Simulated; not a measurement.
# HSiGaCa, PBE: a self-consistent calculation at fixed positions

Program: an electronic-structure code (development build), plane waves with its own PAW datasets. The cell matches entry 4124017 of the Crystallography Open Database, at 0.989 times its volume per atom.

## Input

Lengths are in Å, energies in eV and positions fractional. Keys for the starting density, mixing and convergence are left out.

```yaml
crystal:
  lattice:
    - [4.075755, 0.0, 0.0]
    - [-2.037878, 3.529711, 0.0]
    - [0.0, 0.0, 4.744936]
  atoms:
    - { symbol: H, position: [0.6667, 0.3333, 0.925] }
    - { symbol: Si, position: [0.3333, 0.6667, 0.4337] }
    - { symbol: Ga, position: [0.6667, 0.3333, 0.5568] }
    - { symbol: Ca, position: [0.0, 0.0, 0.0] }
kpoints:
  mp_grid: { grid: [5, 5, 4], shift: [0.0, 0.0, 0.5] }
magnetization:
  spin_polarized: false
scf:
  occupations: { method: fermi_dirac }
  lower_state_search: "off"
hamiltonian:
  pseudopotentials: { kind: paw }
  xc: pbe
basis:
  ecutwfc: 420
```

## Result

- Free energy: -6253.0199 eV per cell, -1563.2550 eV per atom (its zero depends on the PAW datasets)
- Energy extrapolated to zero smearing: -6253.0183 eV per cell
- Valence electrons: 28
- k-points at the start of the run: 30
- Spin: not polarised

Electrons near each atom are the smooth valence density's integral over a sphere (radii in Å: H 0.66, Si 1.40, Ga 1.40, Ca 1.40). The spheres may overlap, only waves up to 11 Å⁻¹ are summed, and the values aren't ionic charges.

| Atom | Electrons |
|---|---|
| H 1 | 0.68 |
| Si 2 | 3.39 |
| Ga 3 | 12.30 |
| Ca 4 | 8.45 |

Long-wave Fourier components of the smooth valence density, as its integral over the cell times exp(-iG·r), in electrons:

| h k l | d, Å | Re | Im |
|---|---|---|---|
| 0 0 1 | 4.745 | -4.25 | 3.22 |
| 0 1 0 | 3.530 | 0.13 | -7.76 |
| 1 0 0 | 3.530 | 0.13 | 7.76 |
| 1 -1 0 | 3.530 | 0.12 | -7.76 |
| 0 1 1 | 2.832 | 12.8 | 4.41 |
| 0 1 -1 | 2.832 | 6.28 | 7.39 |
| 1 0 1 | 2.832 | 6.28 | -7.39 |
| 1 0 -1 | 2.832 | 12.8 | -4.41 |
| 1 -1 1 | 2.832 | 12.8 | 4.41 |
| 1 -1 -1 | 2.832 | 6.28 | 7.39 |
| 0 0 2 | 2.373 | 11.0 | -4.43 |
| 1 1 0 | 2.038 | 11.2 | 0.00 |
| 1 -2 0 | 2.038 | 11.2 | 0.00 |
| 2 -1 0 | 2.038 | 11.2 | 0.00 |

This state isn't known to be the ground state.
